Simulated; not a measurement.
# LiBa2OsBi6, PBE: a self-consistent calculation at fixed positions

Program: an electronic-structure code (development build), plane waves with its own PAW datasets. The cell is a known structure type with other elements put in, then strained and with its atoms displaced. It was generated, and needn't be a real material.

## Input

Lengths are in Å, energies in eV and positions fractional. Keys for the starting density, mixing and convergence are left out.

```yaml
crystal:
  lattice:
    - [-0.127409, 5.199615, 5.195393]
    - [5.119335, -0.013285, 5.081269]
    - [5.192857, 5.159013, -0.086807]
  atoms:
    - { symbol: Li, position: [0.490786, 0.484343, 0.476486] }
    - { symbol: Ba, position: [0.206225, 0.261333, 0.278311] }
    - { symbol: Ba, position: [0.790328, 0.768855, 0.734965] }
    - { symbol: Os, position: [0.031485, 0.998939, 0.99059] }
    - { symbol: Bi, position: [0.737511, 0.286993, 0.212713] }
    - { symbol: Bi, position: [0.258995, 0.744724, 0.253117] }
    - { symbol: Bi, position: [0.272322, 0.738318, 0.78318] }
    - { symbol: Bi, position: [0.792077, 0.249662, 0.72769] }
    - { symbol: Bi, position: [0.280725, 0.230905, 0.771653] }
    - { symbol: Bi, position: [0.765481, 0.787141, 0.205699] }
kpoints:
  mp_grid: { grid: [3, 3, 3], shift: [0.5, 0.5, 0.0] }
magnetization:
  spin_polarized: false
scf:
  occupations: { method: fermi_dirac }
  lower_state_search: "off"
hamiltonian:
  pseudopotentials: { kind: paw }
  xc: pbe
basis:
  ecutwfc: 420
```

## Result

- Free energy: -97866.5809 eV per cell, -9786.6581 eV per atom (its zero depends on the PAW datasets)
- Energy extrapolated to zero smearing: -97866.4595 eV per cell
- Valence electrons: 129
- k-points at the start of the run: 14
- Spin: not polarised

Electrons near each atom are the smooth valence density's integral over a sphere (radii in Å: Li 1.40, Ba 1.40, Os 1.40, Bi 1.40). The spheres may overlap, only waves up to 11 Å⁻¹ are summed, and the values aren't ionic charges.

| Atom | Electrons |
|---|---|
| Li 1 | 3.31 |
| Ba 2 | 7.42 |
| Ba 3 | 7.41 |
| Os 4 | 15.49 |
| Bi 5 | 12.94 |
| Bi 6 | 13.02 |
| Bi 7 | 13.02 |
| Bi 8 | 12.96 |
| Bi 9 | 13.02 |
| Bi 10 | 12.99 |

Long-wave Fourier components of the smooth valence density, as its integral over the cell times exp(-iG·r), in electrons:

| h k l | d, Å | Re | Im |
|---|---|---|---|
| 1 0 0 | 6.107 | 13.5 | -2.98 |
| 0 0 1 | 6.044 | 17.9 | 0.83 |
| 0 1 0 | 5.931 | 11.7 | -0.18 |
| 1 1 1 | 5.912 | 12.4 | -2.55 |
| 0 1 1 | 5.217 | 26.0 | 7.01 |
| 1 0 1 | 5.186 | 23.9 | -0.63 |
| 1 1 0 | 5.179 | 26.4 | -2.29 |
| 1 0 -1 | 3.748 | 2.22 | -1.75 |
| 1 -1 0 | 3.697 | 3.16 | -0.51 |
| 2 1 1 | 3.674 | 2.28 | 3.60 |
| 1 1 2 | 3.659 | 3.51 | -0.59 |
| 0 1 -1 | 3.655 | 3.20 | 0.28 |
| 1 2 1 | 3.606 | 3.05 | 3.11 |
| 1 -1 -1 | 3.186 | 8.01 | -3.25 |

This state isn't known to be the ground state.
